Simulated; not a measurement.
# Cu, r2SCAN0: a self-consistent calculation at fixed positions

Program: an electronic-structure code (development build), plane waves with its own PAW datasets. The cell is a known structure type with other elements put in, at an estimated volume. It was generated, and needn't be a real material.

## Input

Lengths are in Å, energies in eV and positions fractional. Keys for the starting density, mixing and convergence are left out.

```yaml
crystal:
  lattice:
    - [0.0, 1.811476, 1.811476]
    - [1.811476, 0.0, 1.811476]
    - [1.811476, 1.811476, 0.0]
  atoms:
    - { symbol: Cu, position: [0.0, 0.0, 0.0], spin: 1.0 }
kpoints:
  mp_grid: { grid: [5, 5, 5], shift: [0, 0, 0] }
magnetization:
  spin_polarized: true
scf:
  occupations: { method: fermi_dirac, width: 0.0593 }
hamiltonian:
  pseudopotentials: { kind: paw }
  xc: r2scan0
basis:
  ecutwfc: 500
```

## Result

The hybrid ran on the mesh above. Its free energy and density were then corrected to a 8×8×8 mesh, by adding the change that an r2SCAN run showed between the two meshes.

- Free energy: -6629.0141 eV per cell, -6629.0141 eV per atom (its zero depends on the PAW datasets)
- Valence electrons: 19
- k-points at the start of the run: 10
- Spin: collinear
- Total spin moment of the cell: about 0.0 μB

Electrons near each atom are the smooth valence density's integral over a sphere (radii in Å: Cu 1.40). The spheres may overlap, only waves up to 11 Å⁻¹ are summed, and the values aren't ionic charges. The spin moments are the program's own, from other spheres that don't overlap.

| Atom | Electrons | Spin moment, μB |
|---|---|---|
| Cu 1 | 18.87 | -0.02 |

Long-wave Fourier components of the smooth valence density, as its integral over the cell times exp(-iG·r), in electrons:

| h k l | d, Å | Re | Im |
|---|---|---|---|
| 0 0 1 | 2.092 | 11.8 | 0.00 |
| 0 1 0 | 2.092 | 11.8 | 0.00 |
| 1 0 0 | 2.092 | 11.8 | 0.00 |
| 1 1 1 | 2.092 | 11.8 | 0.00 |
| 0 1 1 | 1.812 | 10.5 | 0.00 |
| 1 0 1 | 1.812 | 10.5 | 0.00 |
| 1 1 0 | 1.812 | 10.5 | 0.00 |
| 0 1 -1 | 1.281 | 7.01 | 0.00 |
| 1 0 -1 | 1.281 | 7.01 | 0.00 |
| 1 1 2 | 1.281 | 7.01 | 0.00 |
| 1 2 1 | 1.281 | 7.01 | 0.00 |
| 1 -1 0 | 1.281 | 7.01 | 0.00 |
| 2 1 1 | 1.281 | 7.01 | 0.00 |
| 0 1 2 | 1.092 | 5.29 | 0.00 |

This state isn't known to be the ground state.
